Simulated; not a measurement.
# Fe2Cs2S4, PBE: a self-consistent calculation at fixed positions

Program: an electronic-structure code (development build), plane waves with its own PAW datasets. The cell is a known structure type with other elements put in, then strained and with its atoms displaced. It was generated, and needn't be a real material.

## Input

Lengths are in Å, energies in eV and positions fractional. Keys for the starting density, mixing and convergence are left out.

```yaml
crystal:
  lattice:
    - [3.7596, 5.933321, -0.063239]
    - [3.601654, -5.834585, 0.066227]
    - [2.210303, 0.086426, -5.182123]
  atoms:
    - { symbol: Fe, position: [0.008195, 0.99803, 0.74791] }
    - { symbol: Fe, position: [0.00323, 0.008001, 0.245561] }
    - { symbol: Cs, position: [0.358487, 0.633241, 0.753375] }
    - { symbol: Cs, position: [0.640224, 0.359639, 0.250923] }
    - { symbol: S, position: [0.301772, 0.075158, 0.886014] }
    - { symbol: S, position: [0.923466, 0.711615, 0.619014] }
    - { symbol: S, position: [0.701759, 0.913738, 0.124735] }
    - { symbol: S, position: [0.079406, 0.307722, 0.372919] }
kpoints:
  mp_grid: { grid: [3, 3, 4], shift: [0.0, 0.5, 0.5] }
magnetization:
  spin_polarized: false
scf:
  occupations: { method: fermi_dirac }
  lower_state_search: "off"
hamiltonian:
  pseudopotentials: { kind: paw }
  xc: pbe
basis:
  ecutwfc: 420
```

## Result

- Free energy: -23915.5526 eV per cell, -2989.4441 eV per atom (its zero depends on the PAW datasets)
- Energy extrapolated to zero smearing: -23915.3980 eV per cell
- Valence electrons: 74
- k-points at the start of the run: 18
- Spin: not polarised

Electrons near each atom are the smooth valence density's integral over a sphere (radii in Å: Fe 1.40, Cs 1.40, S 1.32). The spheres may overlap, only waves up to 11 Å⁻¹ are summed, and the values aren't ionic charges.

| Atom | Electrons |
|---|---|
| Fe 1 | 15.79 |
| Fe 2 | 15.79 |
| Cs 3 | 6.70 |
| Cs 4 | 6.70 |
| S 5 | 5.28 |
| S 6 | 5.35 |
| S 7 | 5.27 |
| S 8 | 5.28 |

Long-wave Fourier components of the smooth valence density, as its integral over the cell times exp(-iG·r), in electrons:

| h k l | d, Å | Re | Im |
|---|---|---|---|
| 1 0 0 | 5.910 | 26.2 | -1.12 |
| 1 -1 0 | 5.881 | 30.3 | -0.41 |
| 0 1 0 | 5.828 | 26.0 | -0.27 |
| 0 0 1 | 5.182 | 0.46 | -0.41 |
| 1 0 1 | 4.832 | 4.55 | -0.40 |
| 0 1 1 | 4.710 | -4.56 | 0.10 |
| 1 -1 1 | 3.931 | 2.58 | 0.12 |
| 1 -1 -1 | 3.846 | -2.15 | -0.12 |
| 1 1 1 | 3.539 | -0.72 | 0.02 |
| 2 -1 0 | 3.417 | 28.4 | -0.85 |
| 1 1 0 | 3.386 | 22.6 | -0.91 |
| 1 -2 0 | 3.370 | 28.1 | -1.27 |
| 0 1 -1 | 3.366 | 13.9 | -0.19 |
| 1 0 -1 | 3.354 | -13.3 | -0.14 |

This state isn't known to be the ground state.
